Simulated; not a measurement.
# Ni2Te2, PBE +U: a self-consistent calculation at fixed positions

Program: an electronic-structure code (development build), plane waves with its own PAW datasets. The cell is a known structure type with other elements put in, at an estimated volume. It was generated, and needn't be a real material.

## Input

Lengths are in Å, energies in eV and positions fractional. Keys for the starting density, mixing and convergence are left out.

```yaml
crystal:
  lattice:
    - [2.87876957, 2.87876957, 0.0]
    - [-2.87876957, 2.87876957, 0.0]
    - [0.0, 0.0, 5.75753914]
  atoms:
    - { symbol: Ni, position: [0.0, 0.0, 0.0], spin: 2.0 }
    - { symbol: Ni, position: [0.5, 0.5, 0.5], spin: 2.0 }
    - { symbol: Te, position: [0.0, 0.0, 0.5] }
    - { symbol: Te, position: [0.5, 0.5, 0.0] }
kpoints:
  mp_grid: { grid: [5, 5, 3], shift: [0.5, 0.5, 0.0] }
magnetization:
  spin_polarized: true
scf:
  occupations: { method: fermi_dirac }
hamiltonian:
  pseudopotentials: { kind: paw }
  xc: pbe
  hubbard:
    projectors: all-electron-ortho-atomic
    sites: [{ species: Ni, l: d, u_eff: 1.54 }]
basis:
  ecutwfc: 420
```

## Result

- Free energy: -25637.3040 eV per cell, -6409.3260 eV per atom (its zero depends on the PAW datasets)
- Energy extrapolated to zero smearing: -25637.2506 eV per cell
- Valence electrons: 68
- k-points at the start of the run: 12
- Spin: collinear
- Total spin moment of the cell: about 0.7 μB

Electrons near each atom are the smooth valence density's integral over a sphere (radii in Å: Ni 1.38, Te 1.40). The spheres may overlap, only waves up to 11 Å⁻¹ are summed, and the values aren't ionic charges. The spin moments are the program's own, from other spheres that don't overlap.

| Atom | Electrons | Spin moment, μB |
|---|---|---|
| Ni 1 | 17.18 | 0.38 |
| Ni 2 | 17.18 | 0.38 |
| Te 3 | 13.91 | -0.02 |
| Te 4 | 13.91 | -0.02 |

Long-wave Fourier components of the smooth valence density, as the integral over the cell of the density times exp(-iG·r), in electrons:

| h k l | d, Å | Re | Im |
|---|---|---|---|
| 0 1 1 | 3.324 | 8.15 | 0.00 |
| 0 1 -1 | 3.324 | 8.15 | 0.00 |
| 1 0 1 | 3.324 | 8.15 | 0.00 |
| 1 0 -1 | 3.324 | 8.15 | 0.00 |
| 0 0 2 | 2.879 | 44.6 | 0.00 |
| 1 1 0 | 2.879 | 44.6 | 0.00 |
| 1 -1 0 | 2.879 | 44.6 | 0.00 |
| 0 2 0 | 2.036 | 33.6 | 0.00 |
| 1 1 2 | 2.036 | 33.6 | 0.00 |
| 1 1 -2 | 2.036 | 33.6 | 0.00 |
| 1 -1 2 | 2.036 | 33.6 | 0.00 |
| 1 -1 -2 | 2.036 | 33.6 | 0.00 |
| 2 0 0 | 2.036 | 33.6 | 0.00 |
| 1 2 1 | 1.736 | 8.77 | 0.00 |

This state isn't known to be the ground state.
